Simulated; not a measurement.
# GaAu, a composed functional: a self-consistent calculation at fixed positions

Program: an electronic-structure code (development build), plane waves with its own PAW datasets. The cell is a known structure type with other elements put in, then strained and with its atoms displaced. It was generated, and needn't be a real material.

## Input

Lengths are in Å, energies in eV and positions fractional. Keys for the starting density, mixing and convergence are left out.

```yaml
crystal:
  lattice:
    - [3.187665, 0.002549, 0.026212]
    - [0.002549, 3.251738, 0.009255]
    - [0.026212, 0.009255, 3.213753]
  atoms:
    - { symbol: Ga, position: [0.484059, 0.495178, 0.493479] }
    - { symbol: Au, position: [0.952796, 0.021872, 0.99928] }
kpoints:
  mp_grid: { grid: [4, 4, 4], shift: [0, 0, 0] }
magnetization:
  spin_polarized: false
scf:
  occupations: { method: fermi_dirac }
hamiltonian:
  pseudopotentials: { kind: paw }
  xc: { preset: r2scan0, exx: 0.171 }
basis:
  ecutwfc: 500
```

## Result

The hybrid ran on the mesh above. Its free energy and density were then corrected to a 6×6×6 mesh, by adding the change that an r2SCAN run showed between the two meshes.

- Free energy: -16950.8178 eV per cell, -8475.4089 eV per atom (its zero depends on the PAW datasets)
- Valence electrons: 32
- k-points at the start of the run: 36
- Spin: not polarised

Electrons near each atom are the smooth valence density's integral over a sphere (radii in Å: Ga 1.40, Au 1.40). The spheres may overlap, only waves up to 11 Å⁻¹ are summed, and the values aren't ionic charges.

| Atom | Electrons |
|---|---|
| Ga 1 | 11.99 |
| Au 2 | 17.95 |

Long-wave Fourier components of the smooth valence density, as its integral over the cell times exp(-iG·r), in electrons:

| h k l | d, Å | Re | Im |
|---|---|---|---|
| 0 1 0 | 3.252 | 2.98 | -2.02 |
| 0 0 1 | 3.213 | 3.05 | -0.33 |
| 1 0 0 | 3.187 | 2.50 | 2.69 |
| 0 1 1 | 2.292 | 16.2 | -0.62 |
| 1 0 1 | 2.282 | 15.8 | 3.65 |
| 0 1 -1 | 2.279 | 16.2 | -1.31 |
| 1 1 0 | 2.278 | 16.1 | 2.36 |
| 1 -1 0 | 2.275 | 15.4 | 4.17 |
| 1 0 -1 | 2.245 | 15.6 | 2.89 |
| 1 1 1 | 1.872 | -0.33 | -0.10 |
| 1 -1 1 | 1.863 | -0.92 | 1.91 |
| 1 -1 -1 | 1.850 | -0.96 | 2.36 |
| 1 1 -1 | 1.845 | -0.47 | 0.36 |
| 0 2 0 | 1.626 | 10.3 | -0.90 |

This state isn't known to be the ground state.
